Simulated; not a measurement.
# Ga4Na4Se8, a composed functional: a self-consistent calculation at fixed positions

Program: an electronic-structure code (development build), plane waves with its own PAW datasets. The cell is a known structure type with other elements put in, at an estimated volume. It was generated, and needn't be a real material. It carries a charge of +1 e.

## Input

Lengths are in Å, energies in eV and positions fractional. Keys for the starting density, mixing and convergence are left out.

```yaml
crystal:
  lattice:
    - [7.130639, 0.0, 0.0]
    - [0.0, 8.608156, 0.0]
    - [0.0, 0.0, 6.806803]
  atoms:
    - { symbol: Ga, position: [0.07347, 0.87402, 0.62281] }
    - { symbol: Ga, position: [0.92653, 0.12598, 0.12281] }
    - { symbol: Ga, position: [0.42653, 0.37402, 0.12281] }
    - { symbol: Ga, position: [0.57347, 0.62598, 0.62281] }
    - { symbol: Na, position: [0.417, 0.877, 0.116] }
    - { symbol: Na, position: [0.583, 0.123, 0.616] }
    - { symbol: Na, position: [0.083, 0.377, 0.616] }
    - { symbol: Na, position: [0.917, 0.623, 0.116] }
    - { symbol: Se, position: [0.0662, 0.8836, 0.9894] }
    - { symbol: Se, position: [0.9338, 0.1164, 0.4894] }
    - { symbol: Se, position: [0.4338, 0.3836, 0.4894] }
    - { symbol: Se, position: [0.5662, 0.6164, 0.9894] }
    - { symbol: Se, position: [0.9056, 0.6367, 0.508] }
    - { symbol: Se, position: [0.0944, 0.3633, 0.008] }
    - { symbol: Se, position: [0.5944, 0.1367, 0.008] }
    - { symbol: Se, position: [0.4056, 0.8633, 0.508] }
kpoints:
  mp_grid: { grid: [3, 2, 3], shift: [0.5, 0.0, 0.0] }
magnetization:
  spin_polarized: false
scf:
  occupations: { method: fermi_dirac }
  lower_state_search: "off"
hamiltonian:
  pseudopotentials: { kind: paw }
  xc: { exchange: r2scan, correlation: pbe }
total_charge: 1
basis:
  ecutwfc: 500
```

## Result

- Free energy: -64953.7218 eV per cell, -4059.6076 eV per atom (its zero depends on the PAW datasets)
- Energy extrapolated to zero smearing: -64953.5761 eV per cell
- Valence electrons: 215
- k-points at the start of the run: 8
- Spin: not polarised

Electrons near each atom are the smooth valence density's integral over a sphere (radii in Å: Ga 1.40, Na 1.40, Se 1.40). The spheres may overlap, only waves up to 11 Å⁻¹ are summed, and the values aren't ionic charges.

| Atom | Electrons |
|---|---|
| Ga 1 | 11.90 |
| Ga 2 | 11.90 |
| Ga 3 | 11.90 |
| Ga 4 | 11.90 |
| Na 5 | 8.47 |
| Na 6 | 8.47 |
| Na 7 | 8.47 |
| Na 8 | 8.47 |
| Se 9 | 15.09 |
| Se 10 | 15.09 |
| Se 11 | 15.09 |
| Se 12 | 15.09 |
| Se 13 | 15.08 |
| Se 14 | 15.08 |
| Se 15 | 15.08 |
| Se 16 | 15.08 |

Long-wave Fourier components of the smooth valence density, as the integral over the cell of the density times exp(-iG·r), in electrons:

| h k l | d, Å | Re | Im |
|---|---|---|---|
| 1 1 0 | 5.491 | 16.5 | 0.00 |
| 1 -1 0 | 5.491 | 16.5 | 0.00 |
| 0 1 1 | 5.339 | -12.1 | -11.4 |
| 0 1 -1 | 5.339 | 12.1 | -11.4 |
| 0 2 0 | 4.304 | -1.80 | 0.00 |
| 1 1 1 | 4.274 | 4.07 | 4.70 |
| 1 1 -1 | 4.274 | -4.07 | 4.70 |
| 1 -1 1 | 4.274 | 4.07 | 4.70 |
| 1 -1 -1 | 4.274 | -4.07 | 4.70 |
| 1 2 0 | 3.685 | 78.9 | 0.00 |
| 1 -2 0 | 3.685 | -78.9 | 0.00 |
| 2 0 0 | 3.565 | 88.5 | 0.00 |
| 0 0 2 | 3.403 | 97.9 | -64.4 |
| 2 1 0 | 3.294 | -5.30 | 0.00 |

This state isn't known to be the ground state.
